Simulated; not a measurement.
# Be9O9, PBE +U: a self-consistent calculation at fixed positions

Program: an electronic-structure code (development build), plane waves with its own PAW datasets. The cell is a slab in vacuum. It was generated, and needn't be a real material.

## Input

Lengths are in Å, energies in eV and positions fractional. Keys for the starting density, mixing and convergence are left out.

```yaml
crystal:
  lattice:
    - [7.96732816, 0.0, 0.0]
    - [-3.98366408, 6.89990859, 0.0]
    - [0.0, 0.0, 12.0]
  atoms:
    - { symbol: Be, position: [0.016976457, 0.008488229, 0.5] }
    - { symbol: Be, position: [0.0, 0.333333333, 0.5] }
    - { symbol: Be, position: [0.0, 0.666666667, 0.5] }
    - { symbol: Be, position: [0.333333333, 0.0, 0.5] }
    - { symbol: Be, position: [0.333333333, 0.333333333, 0.5] }
    - { symbol: Be, position: [0.333333333, 0.666666667, 0.5] }
    - { symbol: Be, position: [0.658178438, 0.008488229, 0.5] }
    - { symbol: Be, position: [0.666666667, 0.333333333, 0.5] }
    - { symbol: Be, position: [0.658178438, 0.64969021, 0.5] }
    - { symbol: O, position: [0.111111111, 0.222222222, 0.5] }
    - { symbol: O, position: [0.111111111, 0.555555556, 0.5] }
    - { symbol: O, position: [0.111111111, 0.888888889, 0.5] }
    - { symbol: O, position: [0.444444444, 0.222222222, 0.5] }
    - { symbol: O, position: [0.444444444, 0.555555556, 0.5] }
    - { symbol: O, position: [0.444444444, 0.888888889, 0.5] }
    - { symbol: O, position: [0.777777778, 0.222222222, 0.5] }
    - { symbol: O, position: [0.777777778, 0.555555556, 0.5] }
    - { symbol: O, position: [0.777777778, 0.888888889, 0.5], spin: 1.0 }
kpoints:
  mp_grid: { grid: [3, 3, 1], shift: [0.0, 0.0, 0.0] }
magnetization:
  spin_polarized: true
scf:
  occupations: { method: fermi_dirac, width: 0.0349 }
hamiltonian:
  pseudopotentials: { kind: paw }
  xc: pbe
  hubbard:
    projectors: all-electron-ortho-atomic
    sites: [{ species: O, l: p, u_eff: 6.96 }]
basis:
  ecutwfc: 420
total_charge: 1
```

## Result

- Free energy: -5950.3922 eV per cell, -330.5773 eV per atom (its zero depends on the PAW datasets)
- Energy extrapolated to zero smearing: -5950.3922 eV per cell
- Valence electrons: 71
- k-points at the start of the run: 3
- Spin: collinear
- Total spin moment of the cell: about 1.0 μB

Electrons near each atom are the smooth valence density's integral over a sphere (radii in Å: Be 1.31, O 0.95). The spheres may overlap, only waves up to 11 Å⁻¹ are summed, and the values aren't ionic charges. The spin moments are the program's own, from other spheres that don't overlap.

| Atom | Electrons | Spin moment, μB |
|---|---|---|
| Be 1 | 4.86 | 0.00 |
| Be 2 | 4.80 | 0.00 |
| Be 3 | 4.80 | 0.00 |
| Be 4 | 4.80 | 0.00 |
| Be 5 | 4.80 | 0.00 |
| Be 6 | 4.80 | 0.00 |
| Be 7 | 4.86 | 0.00 |
| Be 8 | 4.80 | 0.00 |
| Be 9 | 4.86 | 0.00 |
| O 10 | 6.02 | 0.00 |
| O 11 | 6.00 | 0.00 |
| O 12 | 6.02 | 0.00 |
| O 13 | 6.00 | 0.00 |
| O 14 | 6.02 | 0.00 |
| O 15 | 6.02 | 0.00 |
| O 16 | 6.02 | 0.00 |
| O 17 | 6.02 | 0.00 |
| O 18 | 5.59 | 0.68 |

Long-wave Fourier components of the smooth valence density, as its integral over the cell times exp(-iG·r), in electrons:

| h k l | d, Å | Re | Im |
|---|---|---|---|
| 0 0 1 | 12.000 | -69.0 | 0.00 |
| 0 1 0 | 6.900 | -0.47 | -0.50 |
| 1 0 0 | 6.900 | -0.20 | -0.66 |
| 1 -1 0 | 6.900 | -0.47 | -0.50 |
| 0 0 2 | 6.000 | 63.4 | 0.00 |
| 0 1 1 | 5.982 | 0.43 | 0.46 |
| 0 1 -1 | 5.982 | 0.43 | 0.46 |
| 1 0 1 | 5.982 | 0.18 | 0.61 |
| 1 0 -1 | 5.982 | 0.18 | 0.61 |
| 1 -1 1 | 5.982 | 0.43 | 0.46 |
| 1 -1 -1 | 5.982 | 0.43 | 0.46 |
| 0 1 2 | 4.528 | -0.33 | -0.36 |
| 0 1 -2 | 4.528 | -0.33 | -0.36 |
| 1 0 2 | 4.528 | -0.15 | -0.46 |

This state isn't known to be the ground state.
